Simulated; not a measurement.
# Cd4Sb6I2, a composed functional: a self-consistent calculation at fixed positions

Program: an electronic-structure code (development build), plane waves with its own PAW datasets. The cell is a known structure type with other elements put in, then strained and with its atoms displaced. It was generated, and needn't be a real material.

## Input

Lengths are in Å, energies in eV and positions fractional. Keys for the starting density, mixing and convergence are left out.

```yaml
crystal:
  lattice:
    - [4.444176, 5.045849, 0.063791]
    - [4.425653, -5.029535, 0.030669]
    - [1.586004, -0.024493, -8.212288]
  atoms:
    - { symbol: Cd, position: [0.155414, 0.843808, 0.995907] }
    - { symbol: Cd, position: [0.836963, 0.15358, 0.504541] }
    - { symbol: Cd, position: [0.64834, 0.365808, 0.911698] }
    - { symbol: Cd, position: [0.359168, 0.641351, 0.415353] }
    - { symbol: Sb, position: [0.173095, 0.074864, 0.68409] }
    - { symbol: Sb, position: [0.077049, 0.159154, 0.180691] }
    - { symbol: Sb, position: [0.037288, 0.446748, 0.958419] }
    - { symbol: Sb, position: [0.446872, 0.028756, 0.458454] }
    - { symbol: Sb, position: [0.41895, 0.318427, 0.248993] }
    - { symbol: Sb, position: [0.324572, 0.422103, 0.738014] }
    - { symbol: I, position: [0.623328, 0.885675, 0.959288] }
    - { symbol: I, position: [0.882821, 0.627413, 0.459123] }
kpoints:
  mp_grid: { grid: [3, 3, 3], shift: [0.0, 0.0, 0.5] }
magnetization:
  spin_polarized: false
scf:
  occupations: { method: gaussian, width: 0.2678 }
  lower_state_search: "off"
hamiltonian:
  pseudopotentials: { kind: paw }
  xc:
    exchange: { pbe: { weight: 1.0, kappa: 0.634, mu: 0.143 } }
    correlation: pbesol
basis:
  ecutwfc: 420
```

## Result

- Free energy: -86237.4354 eV per cell, -7186.4530 eV per atom (its zero depends on the PAW datasets)
- Energy extrapolated to zero smearing: -86237.4350 eV per cell
- Valence electrons: 204
- k-points at the start of the run: 14
- Spin: not polarised

Electrons near each atom are the smooth valence density's integral over a sphere (radii in Å: Cd 1.40, Sb 1.40, I 1.40). The spheres may overlap, only waves up to 11 Å⁻¹ are summed, and the values aren't ionic charges.

| Atom | Electrons |
|---|---|
| Cd 1 | 18.72 |
| Cd 2 | 18.68 |
| Cd 3 | 18.72 |
| Cd 4 | 18.76 |
| Sb 5 | 13.36 |
| Sb 6 | 13.33 |
| Sb 7 | 13.39 |
| Sb 8 | 13.44 |
| Sb 9 | 13.39 |
| Sb 10 | 13.38 |
| I 11 | 15.05 |
| I 12 | 15.05 |

Long-wave Fourier components of the smooth valence density, as its integral over the cell times exp(-iG·r), in electrons:

| h k l | d, Å | Re | Im |
|---|---|---|---|
| 0 0 1 | 8.229 | -0.89 | 1.45 |
| 1 0 0 | 6.612 | -1.62 | -21.6 |
| 0 1 0 | 6.581 | 0.02 | -20.4 |
| 0 1 1 | 5.529 | 0.04 | -0.94 |
| 1 0 1 | 5.521 | 2.18 | 0.61 |
| 1 -1 0 | 5.038 | -2.42 | -0.89 |
| 1 0 -1 | 4.852 | 11.4 | -3.46 |
| 0 1 -1 | 4.822 | -8.88 | 4.19 |
| 1 1 0 | 4.363 | 16.4 | -1.71 |
| 1 -1 -1 | 4.309 | -4.68 | -15.5 |
| 1 -1 1 | 4.284 | 4.74 | -17.2 |
| 1 1 1 | 4.177 | 0.78 | -1.49 |
| 0 0 2 | 4.114 | 51.1 | 33.0 |
| 0 1 2 | 3.730 | -5.50 | 6.91 |

This state isn't known to be the ground state.
